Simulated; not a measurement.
# Au4Sc, BLYP: a self-consistent calculation at fixed positions

Program: an electronic-structure code (development build), plane waves with its own PAW datasets. The system is an isolated atom, molecule or cluster in a periodic box.

## Input

Lengths are in Å, energies in eV and positions fractional. Keys for the starting density, mixing and convergence are left out.

```yaml
crystal:
  lattice:
    - [14.843136, 0.0, 0.0]
    - [0.0, 14.764586, 0.0]
    - [0.0, 0.0, 14.110923]
  atoms:
    - { symbol: Au, position: [0.642931975, 0.473403694, 0.425028693] }
    - { symbol: Au, position: [0.47125278, 0.641032315, 0.608737557] }
    - { symbol: Au, position: [0.357068025, 0.493654872, 0.37559622] }
    - { symbol: Au, position: [0.431537375, 0.358967685, 0.62440378] }
    - { symbol: Sc, position: [0.474296716, 0.49021643, 0.509240002] }
kpoints:
  mp_grid: { grid: [1, 1, 1], shift: [0.0, 0.0, 0.0] }
magnetization:
  spin_polarized: false
scf:
  occupations: { method: cold, width: 0.1478 }
  lower_state_search: "off"
hamiltonian:
  pseudopotentials: { kind: paw }
  xc: blyp
total_charge: 1
basis:
  ecutwfc: 420
```

## Result

- Free energy: -54837.5839 eV per cell, -10967.5168 eV per atom (its zero depends on the PAW datasets)
- Energy extrapolated to zero smearing: -54837.5510 eV per cell
- Valence electrons: 86
- k-points at the start of the run: 1
- Spin: not polarised

Electrons near each atom are the smooth valence density's integral over a sphere (radii in Å: Au 1.40, Sc 1.40). The spheres may overlap, only waves up to 11 Å⁻¹ are summed, and the values aren't ionic charges.

| Atom | Electrons |
|---|---|
| Au 1 | 17.57 |
| Au 2 | 17.60 |
| Au 3 | 17.62 |
| Au 4 | 17.61 |
| Sc 5 | 9.46 |

Long-wave Fourier components of the smooth valence density, as its integral over the cell times exp(-iG·r), in electrons:

| h k l | d, Å | Re | Im |
|---|---|---|---|
| 1 0 0 | 14.843 | -68.2 | -12.7 |
| 0 1 0 | 14.765 | -70.3 | -4.43 |
| 0 0 1 | 14.111 | -67.2 | 3.87 |
| 1 1 0 | 10.468 | 52.4 | 10.6 |
| 1 -1 0 | 10.468 | 55.7 | 6.75 |
| 1 0 1 | 10.227 | 57.2 | -3.25 |
| 1 0 -1 | 10.227 | 49.5 | 17.2 |
| 0 1 1 | 10.201 | 54.8 | 7.71 |
| 0 1 -1 | 10.201 | 56.4 | -1.95 |
| 1 1 1 | 8.407 | -42.6 | -6.20 |
| 1 1 -1 | 8.407 | -42.0 | -3.99 |
| 1 -1 1 | 8.407 | -45.5 | 1.86 |
| 1 -1 -1 | 8.407 | -41.6 | -8.29 |
| 2 0 0 | 7.422 | 29.0 | 22.2 |

This state isn't known to be the ground state.
